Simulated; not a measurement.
# Eu2As2Mn2F2, PBE: a self-consistent calculation at fixed positions

Program: an electronic-structure code (development build), plane waves with its own PAW datasets. The cell is disordered. It was generated, and needn't be a real material.

## Input

Lengths are in Å, energies in eV and positions fractional. Keys for the starting density, mixing and convergence are left out.

```yaml
crystal:
  lattice:
    - [4.970988, 0.202508, 0.448927]
    - [0.703972, 5.805745, -1.254237]
    - [0.572921, 0.784553, 5.466335]
  atoms:
    - { symbol: Eu, position: [0.403553, 0.006071, 0.462265] }
    - { symbol: Eu, position: [0.222876, 0.338598, 0.014039] }
    - { symbol: As, position: [0.413844, 0.778794, 0.923901] }
    - { symbol: As, position: [0.980437, 0.789038, 0.271398] }
    - { symbol: Mn, position: [0.800193, 0.030551, 0.912291] }
    - { symbol: Mn, position: [0.785406, 0.480556, 0.548282] }
    - { symbol: F, position: [0.871631, 0.150307, 0.315695] }
    - { symbol: F, position: [0.225999, 0.479909, 0.577883] }
kpoints:
  mp_grid: { grid: [4, 3, 4], shift: [0.0, 0.5, 0.5] }
magnetization:
  spin_polarized: false
scf:
  occupations: { method: fermi_dirac }
  lower_state_search: "off"
hamiltonian:
  pseudopotentials: { kind: paw }
  xc: pbe
basis:
  ecutwfc: 420
```

## Result

- Free energy: -36643.9452 eV per cell, -4580.4932 eV per atom (its zero depends on the PAW datasets)
- Energy extrapolated to zero smearing: -36643.0020 eV per cell
- Valence electrons: 108
- k-points at the start of the run: 24
- Spin: not polarised

Electrons near each atom are the smooth valence density's integral over a sphere (radii in Å: Eu 1.40, As 1.40, Mn 1.40, F 0.96). The spheres may overlap, only waves up to 11 Å⁻¹ are summed, and the values aren't ionic charges.

| Atom | Electrons |
|---|---|
| Eu 1 | 14.76 |
| Eu 2 | 14.76 |
| As 3 | 14.03 |
| As 4 | 14.13 |
| Mn 5 | 14.10 |
| Mn 6 | 13.99 |
| F 7 | 6.69 |
| F 8 | 6.63 |

Long-wave Fourier components of the smooth valence density, as its integral over the cell times exp(-iG·r), in electrons:

| h k l | d, Å | Re | Im |
|---|---|---|---|
| 0 1 0 | 5.902 | 9.52 | 3.22 |
| 0 0 1 | 5.423 | 0.63 | -3.25 |
| 1 0 0 | 4.840 | 5.23 | -2.36 |
| 0 1 -1 | 4.178 | 6.26 | 8.63 |
| 1 1 0 | 4.058 | -6.66 | 2.33 |
| 1 0 1 | 4.052 | -1.97 | -23.4 |
| 0 1 1 | 3.831 | 11.6 | -6.22 |
| 1 -1 0 | 3.491 | -7.66 | 10.7 |
| 1 1 1 | 3.442 | 16.2 | 13.7 |
| 1 0 -1 | 3.289 | -0.61 | 6.06 |
| 1 -1 1 | 3.247 | -0.36 | 27.6 |
| 1 1 -1 | 3.085 | -2.15 | 12.5 |
| 0 2 0 | 2.951 | 10.3 | 10.8 |
| 0 0 2 | 2.711 | 24.5 | 15.2 |

This state isn't known to be the ground state.
